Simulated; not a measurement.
# S8Mn2Yb4, PBE: a self-consistent calculation at fixed positions

Program: an electronic-structure code (development build), plane waves with its own PAW datasets. The cell is disordered. It was generated, and needn't be a real material.

## Input

Lengths are in Å, energies in eV and positions fractional. Keys for the starting density, mixing and convergence are left out.

```yaml
crystal:
  lattice:
    - [6.856497, 0.50479, 0.108499]
    - [0.659541, 7.506162, -0.952816]
    - [-1.425566, 1.695477, 6.446508]
  atoms:
    - { symbol: S, position: [0.825079, 0.668232, 0.482194] }
    - { symbol: S, position: [0.583514, 0.900745, 0.601678] }
    - { symbol: S, position: [0.335781, 0.052339, 0.28587] }
    - { symbol: S, position: [0.634361, 0.725617, 0.945248] }
    - { symbol: S, position: [0.948909, 0.911026, 0.660661] }
    - { symbol: S, position: [0.655304, 0.479073, 0.71604] }
    - { symbol: S, position: [0.035902, 0.366052, 0.189445] }
    - { symbol: S, position: [0.44118, 0.283578, 0.491821] }
    - { symbol: Mn, position: [0.940678, 0.038887, 0.272034] }
    - { symbol: Mn, position: [0.65446, 0.44367, 0.248495] }
    - { symbol: Yb, position: [0.23177, 0.60718, 0.941676] }
    - { symbol: Yb, position: [0.274489, 0.681915, 0.441293] }
    - { symbol: Yb, position: [0.045769, 0.286444, 0.635109] }
    - { symbol: Yb, position: [0.533079, 0.159541, 0.939441] }
kpoints:
  mp_grid: { grid: [3, 3, 3], shift: [0.0, 0.5, 0.5] }
magnetization:
  spin_polarized: false
scf:
  occupations: { method: fermi_dirac, width: 0.0207 }
  lower_state_search: "off"
hamiltonian:
  pseudopotentials: { kind: paw }
  xc: pbe
basis:
  ecutwfc: 420
```

## Result

- Free energy: -70192.3100 eV per cell, -5013.7364 eV per atom (its zero depends on the PAW datasets)
- Energy extrapolated to zero smearing: -70192.2902 eV per cell
- Valence electrons: 174
- k-points at the start of the run: 14
- Spin: not polarised

Electrons near each atom are the smooth valence density's integral over a sphere (radii in Å: S 1.32, Mn 1.40, Yb 1.40). The spheres may overlap, only waves up to 11 Å⁻¹ are summed, and the values aren't ionic charges.

| Atom | Electrons |
|---|---|
| S 1 | 5.15 |
| S 2 | 5.17 |
| S 3 | 5.15 |
| S 4 | 5.11 |
| S 5 | 5.20 |
| S 6 | 5.16 |
| S 7 | 5.14 |
| S 8 | 5.16 |
| Mn 9 | 13.91 |
| Mn 10 | 13.96 |
| Yb 11 | 21.96 |
| Yb 12 | 21.95 |
| Yb 13 | 21.95 |
| Yb 14 | 21.93 |

Long-wave Fourier components of the smooth valence density, as its integral over the cell times exp(-iG·r), in electrons:

| h k l | d, Å | Re | Im |
|---|---|---|---|
| 0 1 0 | 7.426 | -18.7 | -10.3 |
| 1 0 0 | 6.659 | -2.12 | -19.0 |
| 0 0 1 | 6.644 | -8.35 | 0.37 |
| 1 1 0 | 5.472 | 23.0 | 13.4 |
| 0 1 1 | 5.338 | 7.72 | -10.0 |
| 1 0 -1 | 5.246 | -32.0 | 4.63 |
| 0 1 -1 | 4.638 | -6.21 | -4.64 |
| 1 -1 0 | 4.566 | -20.5 | 19.5 |
| 1 1 -1 | 4.349 | 0.11 | 57.3 |
| 1 0 1 | 4.301 | -17.4 | 5.76 |
| 1 -1 -1 | 4.223 | -0.27 | -5.87 |
| 1 1 1 | 4.109 | -13.0 | 3.68 |
| 0 2 0 | 3.713 | -12.9 | -31.8 |
| 1 2 0 | 3.524 | -29.6 | 36.4 |

This state isn't known to be the ground state.
